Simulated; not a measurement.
# Be8B2, r2SCAN: a self-consistent calculation at fixed positions

Program: an electronic-structure code (development build), plane waves with its own PAW datasets. The cell is a slab in vacuum. It was generated, and needn't be a real material.

## Input

Lengths are in Å, energies in eV and positions fractional. Keys for the starting density, mixing and convergence are left out.

```yaml
crystal:
  lattice:
    - [3.446207, 0.0, 0.0]
    - [0.183808, -7.158404, 0.0]
    - [0.0, 0.0, 12.672686]
  atoms:
    - { symbol: Be, position: [0.057017, 0.020916, 0.205028] }
    - { symbol: Be, position: [0.462884, 0.009353, 0.059391] }
    - { symbol: Be, position: [0.070143, 0.459549, 0.069845] }
    - { symbol: Be, position: [0.382209, 0.52827, 0.212859] }
    - { symbol: B, position: [0.92595, 0.159751, 0.080314] }
    - { symbol: B, position: [0.533213, 0.845492, 0.214371] }
    - { symbol: Be, position: [0.936629, 0.296573, 0.224488] }
    - { symbol: Be, position: [0.554137, 0.300902, 0.078438] }
    - { symbol: Be, position: [0.5582, 0.70966, 0.058965] }
    - { symbol: Be, position: [0.948819, 0.690782, 0.214291] }
kpoints:
  mp_grid: { grid: [5, 3, 1], shift: [0.5, 0.5, 0.0] }
magnetization:
  spin_polarized: false
scf:
  occupations: { method: fermi_dirac, width: 0.0645 }
  lower_state_search: "off"
hamiltonian:
  pseudopotentials: { kind: paw }
  xc: r2scan
basis:
  ecutwfc: 500
```

## Result

- Free energy: -1049.8731 eV per cell, -104.9873 eV per atom (its zero depends on the PAW datasets)
- Energy extrapolated to zero smearing: -1049.8470 eV per cell
- Valence electrons: 22
- k-points at the start of the run: 8
- Spin: not polarised

Electrons near each atom are the smooth valence density's integral over a sphere (radii in Å: Be 1.31, B 1.15). The spheres may overlap, only waves up to 11 Å⁻¹ are summed, and the values aren't ionic charges.

| Atom | Electrons |
|---|---|
| Be 1 | 2.07 |
| Be 2 | 1.94 |
| Be 3 | 1.92 |
| Be 4 | 1.96 |
| B 5 | 3.00 |
| B 6 | 2.66 |
| Be 7 | 1.76 |
| Be 8 | 2.52 |
| Be 9 | 1.57 |
| Be 10 | 2.22 |

Long-wave Fourier components of the smooth valence density, as its integral over the cell times exp(-iG·r), in electrons:

| h k l | d, Å | Re | Im |
|---|---|---|---|
| 0 0 1 | 12.673 | 11.6 | -14.5 |
| 0 1 0 | 7.158 | 1.03 | -0.51 |
| 0 0 2 | 6.336 | -2.35 | -10.5 |
| 0 1 1 | 6.233 | 1.42 | -2.43 |
| 0 1 -1 | 6.233 | -0.02 | -1.07 |
| 0 1 2 | 4.745 | -1.19 | -3.58 |
| 0 1 -2 | 4.745 | 1.20 | -2.06 |
| 0 0 3 | 4.224 | -2.86 | -1.39 |
| 0 1 3 | 3.638 | -3.36 | -1.24 |
| 0 1 -3 | 3.638 | 2.86 | -0.69 |
| 0 2 0 | 3.579 | -0.95 | -0.18 |
| 1 0 0 | 3.445 | 0.05 | 0.90 |
| 0 2 1 | 3.445 | -0.07 | -0.27 |
| 0 2 -1 | 3.445 | -1.02 | -1.53 |

This state isn't known to be the ground state.
